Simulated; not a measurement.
# Br8Th2, a composed functional: a self-consistent calculation at fixed positions

Program: an electronic-structure code (development build), plane waves with its own PAW datasets. The cell is a known structure type with other elements put in, at an estimated volume. It was generated, and needn't be a real material.

## Input

Lengths are in Å, energies in eV and positions fractional. Keys for the starting density, mixing and convergence are left out.

```yaml
crystal:
  lattice:
    - [-4.414776, 4.414776, 3.883608]
    - [4.414776, -4.414776, 3.883608]
    - [4.414776, 4.414776, -3.883608]
  atoms:
    - { symbol: Br, position: [0.3625, 0.7992, 0.5633] }
    - { symbol: Br, position: [0.7992, 0.7359, 0.4367] }
    - { symbol: Br, position: [0.7359, 0.7992, 0.9367] }
    - { symbol: Br, position: [0.7992, 0.3625, 0.0633] }
    - { symbol: Br, position: [0.6375, 0.2008, 0.4367] }
    - { symbol: Br, position: [0.2008, 0.6375, 0.9367] }
    - { symbol: Br, position: [0.2641, 0.2008, 0.0633] }
    - { symbol: Br, position: [0.2008, 0.2641, 0.5633] }
    - { symbol: Th, position: [0.875, 0.125, 0.75] }
    - { symbol: Th, position: [0.125, 0.875, 0.25] }
kpoints:
  mp_grid: { grid: [3, 3, 3], shift: [0.5, 0.5, 0.5] }
magnetization:
  spin_polarized: false
scf:
  occupations: { method: fermi_dirac }
  lower_state_search: "off"
hamiltonian:
  pseudopotentials: { kind: paw }
  xc: { exchange: { rpw86: 0.62, pbe: 0.38 }, correlation: pbe }
basis:
  ecutwfc: 420
```

## Result

- Free energy: -49041.3183 eV per cell, -4904.1318 eV per atom (its zero depends on the PAW datasets)
- Energy extrapolated to zero smearing: -49041.3183 eV per cell
- Valence electrons: 80
- k-points at the start of the run: 6
- Spin: not polarised

Electrons near each atom are the smooth valence density's integral over a sphere (radii in Å: Br 1.40, Th 1.40). The spheres may overlap, only waves up to 11 Å⁻¹ are summed, and the values aren't ionic charges.

| Atom | Electrons |
|---|---|
| Br 1 | 6.16 |
| Br 2 | 6.16 |
| Br 3 | 6.16 |
| Br 4 | 6.16 |
| Br 5 | 6.16 |
| Br 6 | 6.16 |
| Br 7 | 6.16 |
| Br 8 | 6.16 |
| Th 9 | 8.51 |
| Th 10 | 8.51 |

Long-wave Fourier components of the smooth valence density, as its integral over the cell times exp(-iG·r), in electrons:

| h k l | d, Å | Re | Im |
|---|---|---|---|
| 0 1 0 | 5.832 | 10.4 | 0.00 |
| 0 1 -1 | 5.832 | -10.4 | 0.00 |
| 1 0 0 | 5.832 | 10.4 | 0.00 |
| 1 0 -1 | 5.832 | 10.4 | 0.00 |
| 1 -1 1 | 4.415 | -18.7 | 0.00 |
| 1 -1 -1 | 4.415 | 18.7 | 0.00 |
| 0 1 1 | 3.520 | -1.52 | 0.00 |
| 0 1 -2 | 3.520 | 1.52 | 0.00 |
| 1 0 1 | 3.520 | 1.52 | 0.00 |
| 1 0 -2 | 3.520 | 1.52 | 0.00 |
| 1 -2 0 | 3.520 | 1.52 | 0.00 |
| 1 -2 1 | 3.520 | 1.52 | 0.00 |
| 2 -1 0 | 3.520 | 1.52 | 0.00 |
| 2 -1 -1 | 3.520 | -1.52 | 0.00 |

This state isn't known to be the ground state.
